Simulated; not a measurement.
# Cl6Sc2Cs2, HSE06: a self-consistent calculation at fixed positions

Program: an electronic-structure code (development build), plane waves with its own PAW datasets. The cell is strained, with displaced atoms. It was generated, and needn't be a real material.

## Input

Lengths are in Å, energies in eV and positions fractional. Keys for the starting density, mixing and convergence are left out.

```yaml
crystal:
  lattice:
    - [7.102917, -0.140278, -0.157423]
    - [-3.672943, 6.573382, 0.140226]
    - [-0.129472, 0.058419, 6.036525]
  atoms:
    - { symbol: Cl, position: [0.159045, 0.827125, 0.244367] }
    - { symbol: Cl, position: [0.326482, 0.188891, 0.696237] }
    - { symbol: Cl, position: [0.138838, 0.330717, 0.212994] }
    - { symbol: Cl, position: [0.812434, 0.14492, 0.732369] }
    - { symbol: Cl, position: [0.657303, 0.825672, 0.23187] }
    - { symbol: Cl, position: [0.815306, 0.697676, 0.77756] }
    - { symbol: Sc, position: [0.995968, 0.038955, 0.027728] }
    - { symbol: Sc, position: [0.024472, 0.06252, 0.48391] }
    - { symbol: Cs, position: [0.304533, 0.667413, 0.739685] }
    - { symbol: Cs, position: [0.622917, 0.302696, 0.283598] }
kpoints:
  mp_grid: { grid: [2, 2, 2], shift: [0, 0, 0] }
magnetization:
  spin_polarized: false
scf:
  occupations: { method: fermi_dirac }
hamiltonian:
  pseudopotentials: { kind: paw }
  xc: hse06
basis:
  ecutwfc: 420
```

## Result

The hybrid ran on the mesh above. Its free energy and density were then corrected to a 3×3×3 mesh, by adding the change that a PBE run showed between the two meshes.

- Free energy: -22123.0913 eV per cell, -2212.3091 eV per atom (its zero depends on the PAW datasets)
- Valence electrons: 82
- k-points at the start of the run: 8
- Spin: not polarised

Electrons near each atom are the smooth valence density's integral over a sphere (radii in Å: Cl 1.28, Sc 1.40, Cs 1.40). The spheres may overlap, only waves up to 11 Å⁻¹ are summed, and the values aren't ionic charges.

| Atom | Electrons |
|---|---|
| Cl 1 | 6.25 |
| Cl 2 | 6.37 |
| Cl 3 | 6.43 |
| Cl 4 | 6.33 |
| Cl 5 | 6.28 |
| Cl 6 | 6.25 |
| Sc 7 | 9.87 |
| Sc 8 | 9.91 |
| Cs 9 | 6.69 |
| Cs 10 | 6.70 |

Long-wave Fourier components of the smooth valence density, as its integral over the cell times exp(-iG·r), in electrons:

| h k l | d, Å | Re | Im |
|---|---|---|---|
| 0 1 0 | 6.499 | 19.0 | -5.41 |
| 1 -1 0 | 6.328 | 18.5 | 5.93 |
| 1 0 0 | 6.130 | 17.3 | -1.59 |
| 0 0 1 | 6.031 | -1.25 | -2.66 |
| 1 -1 -1 | 4.473 | 1.57 | 3.44 |
| 0 1 1 | 4.461 | -2.22 | 2.29 |
| 0 1 -1 | 4.382 | 0.70 | 6.68 |
| 1 0 -1 | 4.363 | 3.15 | 4.11 |
| 1 -1 1 | 4.267 | 0.50 | 1.81 |
| 1 0 1 | 4.239 | 1.46 | 0.43 |
| 1 -2 0 | 3.761 | 12.4 | 7.79 |
| 1 1 0 | 3.637 | 12.3 | -1.90 |
| 2 -1 0 | 3.547 | 12.6 | 6.76 |
| 0 2 0 | 3.249 | -7.23 | -8.13 |

This state isn't known to be the ground state.
